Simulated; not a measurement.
# Os2YbSi2, PBE: a self-consistent calculation at fixed positions

Program: an electronic-structure code (development build), plane waves with its own PAW datasets. The cell is a known structure type with other elements put in, then strained and with its atoms displaced. It was generated, and needn't be a real material.

## Input

Lengths are in Å, energies in eV and positions fractional. Keys for the starting density, mixing and convergence are left out.

```yaml
crystal:
  lattice:
    - [0.027492, 4.169723, -0.009487]
    - [4.080298, 0.027492, 0.043171]
    - [2.003734, 2.10963, -4.693616]
  atoms:
    - { symbol: Os, position: [0.682227, 0.267592, 0.550347] }
    - { symbol: Os, position: [0.212155, 0.742714, 0.531146] }
    - { symbol: Yb, position: [0.032548, 0.970433, 0.003268] }
    - { symbol: Si, position: [0.367796, 0.365924, 0.218618] }
    - { symbol: Si, position: [0.605182, 0.631599, 0.752126] }
kpoints:
  mp_grid: { grid: [5, 5, 4], shift: [0.5, 0.5, 0.5] }
magnetization:
  spin_polarized: false
scf:
  occupations: { method: fermi_dirac, width: 0.0284 }
  lower_state_search: "off"
hamiltonian:
  pseudopotentials: { kind: paw }
  xc: pbe
basis:
  ecutwfc: 420
```

## Result

- Free energy: -37836.8555 eV per cell, -7567.3711 eV per atom (its zero depends on the PAW datasets)
- Energy extrapolated to zero smearing: -37836.8503 eV per cell
- Valence electrons: 64
- k-points at the start of the run: 50
- Spin: not polarised

Electrons near each atom are the smooth valence density's integral over a sphere (radii in Å: Os 1.40, Yb 1.40, Si 1.40). The spheres may overlap, only waves up to 11 Å⁻¹ are summed, and the values aren't ionic charges.

| Atom | Electrons |
|---|---|
| Os 1 | 15.24 |
| Os 2 | 15.16 |
| Yb 3 | 22.19 |
| Si 4 | 3.83 |
| Si 5 | 4.88 |

Long-wave Fourier components of the smooth valence density, as its integral over the cell times exp(-iG·r), in electrons:

| h k l | d, Å | Re | Im |
|---|---|---|---|
| 0 0 1 | 4.710 | -3.76 | 6.08 |
| 1 0 1 | 3.819 | 16.1 | -4.65 |
| 1 0 0 | 3.806 | 13.5 | -4.70 |
| 0 1 0 | 3.773 | 14.0 | 3.50 |
| 0 1 1 | 3.715 | 18.2 | 1.87 |
| 1 1 1 | 2.936 | 0.46 | -1.00 |
| 1 -1 0 | 2.897 | 0.72 | -12.2 |
| 0 1 -1 | 2.514 | 15.3 | 3.05 |
| 1 0 2 | 2.514 | 15.2 | -3.46 |
| 1 1 0 | 2.505 | 28.5 | 4.00 |
| 1 0 -1 | 2.502 | 16.8 | -1.37 |
| 1 -1 1 | 2.488 | 27.6 | -4.13 |
| 1 1 2 | 2.478 | 28.6 | -3.82 |
| 0 1 2 | 2.463 | 12.3 | 3.65 |

This state isn't known to be the ground state.
